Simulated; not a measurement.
# Sr2CuO4, r2SCAN with spin-orbit coupling: a self-consistent calculation at fixed positions

Program: an electronic-structure code (development build), plane waves with its own PAW datasets. The cell is a known structure type with other elements put in, at an estimated volume. It was generated, and needn't be a real material.

## Input

Lengths are in Å, energies in eV and positions fractional. Keys for the starting density, mixing and convergence are left out.

```yaml
crystal:
  lattice:
    - [0.0, 3.858962, 0.0]
    - [3.858962, 0.0, 0.0]
    - [1.929481, 1.929481, -6.362295]
  atoms:
    - { symbol: Sr, position: [0.14684, 0.14684, 0.70632] }
    - { symbol: Sr, position: [0.85316, 0.85316, 0.29368] }
    - { symbol: Cu, position: [0.5, 0.5, 0.0], spin: 1, spin_axis: [0.27872, 0.27872, -0.91904] }
    - { symbol: O, position: [0.5, 0.0, 0.0] }
    - { symbol: O, position: [0.0, 0.5, 0.0] }
    - { symbol: O, position: [0.3381, 0.3381, 0.3238] }
    - { symbol: O, position: [0.6619, 0.6619, 0.6762] }
kpoints:
  mp_grid: { grid: [5, 5, 3], shift: [0.0, 0.0, 0.0] }
magnetization:
  noncollinear: true
  spin_orbit: true
scf:
  occupations: { method: fermi_dirac }
hamiltonian:
  pseudopotentials: { kind: paw_fr }
  xc: r2scan
basis:
  ecutwfc: 500
```

## Result

- Free energy: -16008.7964 eV per cell, -2286.9709 eV per atom (its zero depends on the PAW datasets)
- Energy extrapolated to zero smearing: -16008.7551 eV per cell
- Valence electrons: 63
- k-points at the start of the run: 24
- Spin: spinor wavefunctions
- Total spin moment of the cell: about (0.0, 0.0, 0.0) μB

Electrons near each atom are the smooth valence density's integral over a sphere (radii in Å: Sr 1.40, Cu 1.40, O 0.95). The spheres may overlap, only waves up to 11 Å⁻¹ are summed, and the values aren't ionic charges. The spin moments are the program's own, under a smooth weight round each atom that overlaps its neighbours', so an atom can show some of a neighbour's spin and they needn't add up to the total.

| Atom | Electrons | Spin moment (x, y, z), μB |
|---|---|---|
| Sr 1 | 8.05 | 0.00, 0.00, 0.00 |
| Sr 2 | 8.05 | 0.00, 0.00, 0.00 |
| Cu 3 | 19.32 | 0.00, 0.00, -0.01 |
| O 4 | 5.65 | 0.00, 0.00, 0.00 |
| O 5 | 5.65 | 0.00, 0.00, 0.00 |
| O 6 | 5.59 | 0.00, 0.00, 0.00 |
| O 7 | 5.59 | 0.00, 0.00, 0.00 |

Long-wave Fourier components of the smooth valence density, as its integral over the cell times exp(-iG·r), in electrons:

| h k l | d, Å | Re | Im |
|---|---|---|---|
| 0 0 1 | 6.362 | 19.5 | 0.00 |
| 0 1 0 | 3.693 | -13.8 | 0.00 |
| 0 1 1 | 3.693 | -13.8 | 0.00 |
| 1 0 0 | 3.693 | -13.8 | 0.00 |
| 1 0 1 | 3.693 | -13.8 | 0.00 |
| 0 0 2 | 3.181 | 9.73 | 0.00 |
| 0 1 2 | 2.854 | -13.4 | 0.00 |
| 0 1 -1 | 2.854 | -13.4 | 0.00 |
| 1 0 2 | 2.854 | -13.4 | 0.00 |
| 1 0 -1 | 2.854 | -13.4 | 0.00 |
| 1 1 1 | 2.729 | 22.0 | 0.00 |
| 1 -1 0 | 2.729 | 22.0 | 0.00 |
| 1 1 0 | 2.508 | -0.29 | 0.00 |
| 1 1 2 | 2.508 | -0.29 | 0.00 |

This state isn't known to be the ground state.
